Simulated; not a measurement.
# F4Fe2Sr2, PBE with spin-orbit coupling: a self-consistent calculation at fixed positions

Program: an electronic-structure code (development build), plane waves with its own PAW datasets. The cell is a known structure type with other elements put in, at an estimated volume. It was generated, and needn't be a real material.

## Input

Lengths are in Å, energies in eV and positions fractional. Keys for the starting density, mixing and convergence are left out.

```yaml
crystal:
  lattice:
    - [3.69770773, 0.0, 0.0]
    - [1.84885336, -8.44665254, 0.0]
    - [0.0, 0.0, -4.02068783]
  atoms:
    - { symbol: F, position: [0.942, 0.116, 0.75] }
    - { symbol: F, position: [0.058, 0.884, 0.25] }
    - { symbol: F, position: [0.181, 0.638, 0.75] }
    - { symbol: F, position: [0.819, 0.362, 0.25] }
    - { symbol: Fe, position: [0.062, 0.876, 0.75], spin: 4, spin_axis: [1.0, 0.0, 0.0] }
    - { symbol: Fe, position: [0.938, 0.124, 0.25], spin: 4, spin_axis: [1.0, 0.0, 0.0] }
    - { symbol: Sr, position: [0.32, 0.36, 0.75] }
    - { symbol: Sr, position: [0.68, 0.64, 0.25] }
kpoints:
  mp_grid: { grid: [5, 2, 5], shift: [0.5, 0.0, 0.0] }
magnetization:
  noncollinear: true
  spin_orbit: true
scf:
  occupations: { method: gaussian, width: 0.0884 }
hamiltonian:
  pseudopotentials: { kind: paw_fr }
  xc: pbe
basis:
  ecutwfc: 420
```

## Result

- Free energy: -19284.8568 eV per cell, -2410.6071 eV per atom (its zero depends on the PAW datasets)
- Energy extrapolated to zero smearing: -19284.8440 eV per cell
- Valence electrons: 80
- k-points at the start of the run: 18
- Spin: spinor wavefunctions
- Total spin moment of the cell: about (0.1, -5.1, 0.0) μB

Electrons near each atom are the smooth valence density's integral over a sphere (radii in Å: F 0.96, Fe 1.40, Sr 1.40). The spheres may overlap, only waves up to 11 Å⁻¹ are summed, and the values aren't ionic charges. The spin moments are the program's own, under a smooth weight round each atom that overlaps its neighbours', so an atom can show some of a neighbour's spin and they needn't add up to the total.

| Atom | Electrons | Spin moment (x, y, z), μB |
|---|---|---|
| F 1 | 6.76 | 0.00, -0.37, 0.00 |
| F 2 | 6.76 | 0.00, -0.37, 0.00 |
| F 3 | 6.73 | 0.00, -0.08, 0.00 |
| F 4 | 6.73 | 0.00, -0.08, 0.00 |
| Fe 5 | 15.64 | 0.01, -2.79, 0.00 |
| Fe 6 | 15.64 | 0.01, -2.79, 0.00 |
| Sr 7 | 8.13 | 0.00, 0.11, 0.00 |
| Sr 8 | 8.13 | 0.00, 0.11, 0.00 |

Long-wave Fourier components of the smooth valence density, as its integral over the cell times exp(-iG·r), in electrons:

| h k l | d, Å | Re | Im |
|---|---|---|---|
| 0 1 0 | 8.447 | 11.8 | 0.00 |
| 0 2 0 | 4.223 | -2.69 | 0.00 |
| 0 1 1 | 3.630 | -10.2 | 0.00 |
| 0 1 -1 | 3.630 | 10.2 | 0.00 |
| 1 0 0 | 3.612 | 34.0 | 0.00 |
| 1 1 0 | 3.612 | 34.0 | 0.00 |
| 1 2 0 | 3.091 | 12.7 | 0.00 |
| 1 -1 0 | 3.091 | 12.7 | 0.00 |
| 0 2 1 | 2.912 | -10.2 | 0.00 |
| 0 2 -1 | 2.912 | 10.2 | 0.00 |
| 0 3 0 | 2.816 | -5.06 | 0.00 |
| 1 0 1 | 2.687 | 21.0 | 0.00 |
| 1 0 -1 | 2.687 | -21.0 | 0.00 |
| 1 1 1 | 2.687 | -21.0 | 0.00 |

This state isn't known to be the ground state.
